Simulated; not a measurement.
# PbNiF6, PBE: a self-consistent calculation at fixed positions

Program: an electronic-structure code (development build), plane waves with its own PAW datasets. The cell is a slab in vacuum. It was generated, and needn't be a real material.

## Input

Lengths are in Å, energies in eV and positions fractional. Keys for the starting density, mixing and convergence are left out.

```yaml
crystal:
  lattice:
    - [5.616295, 0.0, 0.0]
    - [-2.505846, -4.543798, 0.0]
    - [0.0, 0.0, 15.80125]
  atoms:
    - { symbol: Pb, position: [0.286493, 0.760316, 0.22584] }
    - { symbol: Ni, position: [0.91894, 0.072369, 0.089617] }
    - { symbol: F, position: [0.583452, 0.801177, 0.13906] }
    - { symbol: F, position: [0.708248, 0.324661, 0.065145] }
    - { symbol: F, position: [0.425844, 0.158432, 0.245288] }
    - { symbol: F, position: [0.22415, 0.420429, 0.023565] }
    - { symbol: F, position: [0.0625, 0.867389, 0.107041] }
    - { symbol: F, position: [0.012285, 0.315826, 0.187211] }
kpoints:
  mp_grid: { grid: [4, 4, 1], shift: [0.5, 0.0, 0.0] }
magnetization:
  spin_polarized: false
scf:
  occupations: { method: fermi_dirac }
  lower_state_search: "off"
hamiltonian:
  pseudopotentials: { kind: paw }
  xc: pbe
basis:
  ecutwfc: 420
```

## Result

- Free energy: -22589.2236 eV per cell, -2823.6529 eV per atom (its zero depends on the PAW datasets)
- Energy extrapolated to zero smearing: -22589.1303 eV per cell
- Valence electrons: 74
- k-points at the start of the run: 8
- Spin: not polarised

Electrons near each atom are the smooth valence density's integral over a sphere (radii in Å: Pb 1.40, Ni 1.38, F 0.96). The spheres may overlap, only waves up to 11 Å⁻¹ are summed, and the values aren't ionic charges.

| Atom | Electrons |
|---|---|
| Pb 1 | 12.28 |
| Ni 2 | 18.34 |
| F 3 | 6.70 |
| F 4 | 6.49 |
| F 5 | 6.76 |
| F 6 | 6.50 |
| F 7 | 6.77 |
| F 8 | 6.66 |

Long-wave Fourier components of the smooth valence density, as its integral over the cell times exp(-iG·r), in electrons:

| h k l | d, Å | Re | Im |
|---|---|---|---|
| 0 0 1 | 15.801 | 43.2 | -49.5 |
| 0 0 2 | 7.901 | -4.49 | -44.5 |
| 0 0 3 | 5.267 | -13.6 | -15.1 |
| 1 0 0 | 4.918 | 11.6 | -5.39 |
| 1 0 1 | 4.696 | 7.14 | 0.17 |
| 1 0 -1 | 4.696 | 20.5 | 8.10 |
| 1 -1 0 | 4.634 | -3.29 | 15.9 |
| 0 1 0 | 4.544 | 13.0 | -6.10 |
| 1 -1 1 | 4.447 | 12.9 | 21.1 |
| 1 -1 -1 | 4.447 | -2.49 | 7.30 |
| 0 1 1 | 4.367 | 7.33 | -18.4 |
| 0 1 -1 | 4.367 | 6.97 | 3.86 |
| 1 0 2 | 4.175 | 17.6 | -2.29 |
| 1 0 -2 | 4.175 | 4.23 | 26.9 |

This state isn't known to be the ground state.
